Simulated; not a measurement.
# S2KLu, Hartree-Fock: a self-consistent calculation at fixed positions

Program: an electronic-structure code (development build), plane waves with its own PAW datasets. The cell is a known structure type with other elements put in, then strained and with its atoms displaced. It was generated, and needn't be a real material.

## Input

Lengths are in Å, energies in eV and positions fractional. Keys for the starting density, mixing and convergence are left out.

```yaml
crystal:
  lattice:
    - [2.015812, 3.70969, 0.009307]
    - [-1.852381, 3.615334, -0.007858]
    - [-0.023391, -2.440161, 7.836501]
  atoms:
    - { symbol: S, position: [0.191897, 0.267268, 0.769206] }
    - { symbol: S, position: [0.735834, 0.703471, 0.210476] }
    - { symbol: K, position: [0.541539, 0.444535, 0.497722] }
    - { symbol: Lu, position: [0.964817, 0.065266, 0.988741] }
kpoints:
  mp_grid: { grid: [3, 3, 1], shift: [0, 0, 0] }
magnetization:
  spin_polarized: false
scf:
  occupations: { method: fermi_dirac, width: 0.0385 }
hamiltonian:
  pseudopotentials: { kind: paw }
  xc: hf
basis:
  ecutwfc: 420
```

## Result

The hybrid ran on the mesh above. Its free energy and density were then corrected to a 5×5×3 mesh, by adding the change that a PBE run showed between the two meshes.

- Free energy: -17914.9068 eV per cell, -4478.7267 eV per atom (its zero depends on the PAW datasets)
- Valence electrons: 46
- k-points at the start of the run: 5
- Spin: not polarised

Electrons near each atom are the smooth valence density's integral over a sphere (radii in Å: S 1.32, K 1.40, Lu 1.40). The spheres may overlap, only waves up to 11 Å⁻¹ are summed, and the values aren't ionic charges.

| Atom | Electrons |
|---|---|
| S 1 | 5.41 |
| S 2 | 5.42 |
| K 3 | 7.85 |
| Lu 4 | 22.51 |

Long-wave Fourier components of the smooth valence density, as its integral over the cell times exp(-iG·r), in electrons:

| h k l | d, Å | Re | Im |
|---|---|---|---|
| 0 0 1 | 7.837 | 17.0 | 1.64 |
| 0 0 2 | 3.918 | 18.0 | 1.96 |
| 1 1 -1 | 3.616 | 11.4 | -5.46 |
| 1 1 0 | 3.494 | 17.3 | -5.18 |
| 1 0 0 | 3.452 | 13.3 | 5.69 |
| 1 0 -1 | 3.335 | 17.2 | 0.20 |
| 0 1 0 | 3.317 | 9.99 | -9.19 |
| 0 1 -1 | 3.231 | 14.7 | -6.67 |
| 1 1 -2 | 3.106 | 27.1 | -4.28 |
| 1 0 1 | 3.008 | 26.6 | 5.28 |
| 0 1 1 | 2.904 | 25.0 | -3.07 |
| 1 1 1 | 2.888 | 10.5 | -3.01 |
| 1 0 -2 | 2.790 | 9.48 | 2.42 |
| 0 1 -2 | 2.740 | 8.60 | -9.99 |

This state isn't known to be the ground state.
